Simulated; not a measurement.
# Se4S4Hg6, r2SCAN: a self-consistent calculation at fixed positions

Program: an electronic-structure code (development build), plane waves with its own PAW datasets. The cell is a known structure type with other elements put in, then strained and with its atoms displaced. It was generated, and needn't be a real material.

## Input

Lengths are in Å, energies in eV and positions fractional. Keys for the starting density, mixing and convergence are left out.

```yaml
crystal:
  lattice:
    - [-4.583432, 4.540203, 4.55662]
    - [4.589951, -4.513498, 4.536434]
    - [4.536983, 4.467049, -4.529915]
  atoms:
    - { symbol: Se, position: [0.547316, 0.57106, 0.520863] }
    - { symbol: Se, position: [0.514119, 0.019383, 0.962643] }
    - { symbol: Se, position: [0.947243, 0.472449, 0.003264] }
    - { symbol: Se, position: [0.96568, 0.933045, 0.471339] }
    - { symbol: S, position: [0.018231, 0.030443, 0.040737] }
    - { symbol: S, position: [0.482044, 0.986924, 0.454791] }
    - { symbol: S, position: [0.479504, 0.504187, 0.989765] }
    - { symbol: S, position: [0.002343, 0.447187, 0.500007] }
    - { symbol: Hg, position: [0.243321, 0.555749, 0.284149] }
    - { symbol: Hg, position: [0.750209, 0.974948, 0.210679] }
    - { symbol: Hg, position: [0.312041, 0.252116, 0.565055] }
    - { symbol: Hg, position: [0.19688, 0.738273, 0.961549] }
    - { symbol: Hg, position: [0.573824, 0.34948, 0.26475] }
    - { symbol: Hg, position: [0.950977, 0.196154, 0.749455] }
kpoints:
  mp_grid: { grid: [3, 3, 3], shift: [0.5, 0.0, 0.5] }
magnetization:
  spin_polarized: false
scf:
  occupations: { method: fermi_dirac, width: 0.0231 }
  lower_state_search: "off"
hamiltonian:
  pseudopotentials: { kind: paw }
  xc: r2scan
basis:
  ecutwfc: 500
```

## Result

- Free energy: -108498.6872 eV per cell, -7749.9062 eV per atom (its zero depends on the PAW datasets)
- Energy extrapolated to zero smearing: -108498.6720 eV per cell
- Valence electrons: 208
- k-points at the start of the run: 14
- Spin: not polarised

Electrons near each atom are the smooth valence density's integral over a sphere (radii in Å: Se 1.40, S 1.32, Hg 1.40). The spheres may overlap, only waves up to 11 Å⁻¹ are summed, and the values aren't ionic charges.

| Atom | Electrons |
|---|---|
| Se 1 | 15.17 |
| Se 2 | 15.00 |
| Se 3 | 15.25 |
| Se 4 | 15.09 |
| S 5 | 5.00 |
| S 6 | 5.04 |
| S 7 | 5.05 |
| S 8 | 5.03 |
| Hg 9 | 18.76 |
| Hg 10 | 18.70 |
| Hg 11 | 18.43 |
| Hg 12 | 18.46 |
| Hg 13 | 18.64 |
| Hg 14 | 18.58 |

Long-wave Fourier components of the smooth valence density, as its integral over the cell times exp(-iG·r), in electrons:

| h k l | d, Å | Re | Im |
|---|---|---|---|
| 0 1 0 | 6.446 | -4.73 | -16.5 |
| 1 -1 0 | 6.444 | -1.25 | 22.2 |
| 1 0 -1 | 6.437 | -0.28 | -18.3 |
| 1 0 0 | 6.418 | 0.47 | -8.40 |
| 0 1 -1 | 6.380 | -7.21 | 6.81 |
| 0 0 1 | 6.378 | -0.22 | -23.1 |
| 1 -1 -1 | 4.563 | -63.0 | 0.74 |
| 1 1 -1 | 4.546 | -50.9 | 11.2 |
| 1 -1 1 | 4.503 | -61.4 | 1.98 |
| 2 -1 -1 | 3.730 | -13.5 | 24.0 |
| 1 -2 0 | 3.726 | 12.4 | 28.5 |
| 2 0 -1 | 3.720 | 17.8 | -34.9 |
| 1 1 0 | 3.711 | 19.7 | 27.8 |
| 2 -1 0 | 3.710 | -17.0 | 33.8 |

This state isn't known to be the ground state.
